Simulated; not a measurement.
# V4O10, PBE: a self-consistent calculation at fixed positions

Program: an electronic-structure code (development build), plane waves with its own PAW datasets. The cell is strained, with displaced atoms. It was generated, and needn't be a real material.

## Input

Lengths are in Å, energies in eV and positions fractional. Keys for the starting density, mixing and convergence are left out.

```yaml
crystal:
  lattice:
    - [11.82165958, -0.0011031, -0.01952761]
    - [-0.00041882, 4.48247291, 0.00364714]
    - [-0.00604063, 0.00297147, 3.64957519]
  atoms:
    - { symbol: V, position: [0.14492547, 0.39491652, 0.01617569] }
    - { symbol: V, position: [0.34742932, 0.61978935, 0.50399899] }
    - { symbol: V, position: [0.85172675, 0.39785707, 0.98996517] }
    - { symbol: V, position: [0.64640448, 0.61353437, 0.49271886] }
    - { symbol: O, position: [0.14639338, 0.03755869, 0.02580996] }
    - { symbol: O, position: [0.3580867, 0.97477195, 0.53039436] }
    - { symbol: O, position: [0.85502842, 0.03555372, 0.02366629] }
    - { symbol: O, position: [0.64575932, 0.97310744, 0.53430103] }
    - { symbol: O, position: [0.31720449, 0.50927339, 0.00925853] }
    - { symbol: O, position: [0.17760463, 0.49287071, 0.50979572] }
    - { symbol: O, position: [0.68024671, 0.51086355, 0.00627745] }
    - { symbol: O, position: [0.82190369, 0.49401072, 0.5041322] }
    - { symbol: O, position: [0.99799097, 0.4976279, 0.00421757] }
    - { symbol: O, position: [0.49833013, 0.49218527, 0.49351964] }
kpoints:
  mp_grid: { grid: [2, 4, 5], shift: [0.0, 0.0, 0.5] }
magnetization:
  spin_polarized: false
scf:
  occupations: { method: fermi_dirac }
  lower_state_search: "off"
hamiltonian:
  pseudopotentials: { kind: paw }
  xc: pbe
basis:
  ecutwfc: 420
```

## Result

- Free energy: -17330.8980 eV per cell, -1237.9213 eV per atom (its zero depends on the PAW datasets)
- Energy extrapolated to zero smearing: -17330.8979 eV per cell
- Valence electrons: 112
- k-points at the start of the run: 22
- Spin: not polarised

Electrons near each atom are the smooth valence density's integral over a sphere (radii in Å: V 1.40, O 0.95). The spheres may overlap, only waves up to 11 Å⁻¹ are summed, and the values aren't ionic charges.

| Atom | Electrons |
|---|---|
| V 1 | 14.01 |
| V 2 | 13.83 |
| V 3 | 13.96 |
| V 4 | 13.79 |
| O 5 | 5.65 |
| O 6 | 5.65 |
| O 7 | 5.62 |
| O 8 | 5.63 |
| O 9 | 5.69 |
| O 10 | 5.71 |
| O 11 | 5.70 |
| O 12 | 5.70 |
| O 13 | 5.71 |
| O 14 | 5.64 |

Long-wave Fourier components of the smooth valence density, as its integral over the cell times exp(-iG·r), in electrons:

| h k l | d, Å | Re | Im |
|---|---|---|---|
| 1 0 0 | 11.822 | 0.50 | -0.07 |
| 2 0 0 | 5.911 | -21.1 | -0.17 |
| 0 1 0 | 4.482 | -41.9 | 0.46 |
| 1 -1 0 | 4.191 | -1.36 | 17.6 |
| 1 1 0 | 4.191 | -1.08 | -17.8 |
| 3 0 0 | 3.941 | -0.01 | 0.52 |
| 0 0 1 | 3.650 | 0.05 | -0.47 |
| 2 -1 0 | 3.572 | 6.14 | 1.36 |
| 2 1 0 | 3.571 | 5.58 | -0.64 |
| 1 0 -1 | 3.490 | 35.0 | 2.09 |
| 1 0 1 | 3.484 | 33.5 | -1.40 |
| 2 0 -1 | 3.110 | 1.71 | 0.25 |
| 2 0 1 | 3.101 | -1.61 | -0.23 |
| 3 -1 0 | 2.960 | 1.52 | -24.5 |

This state isn't known to be the ground state.
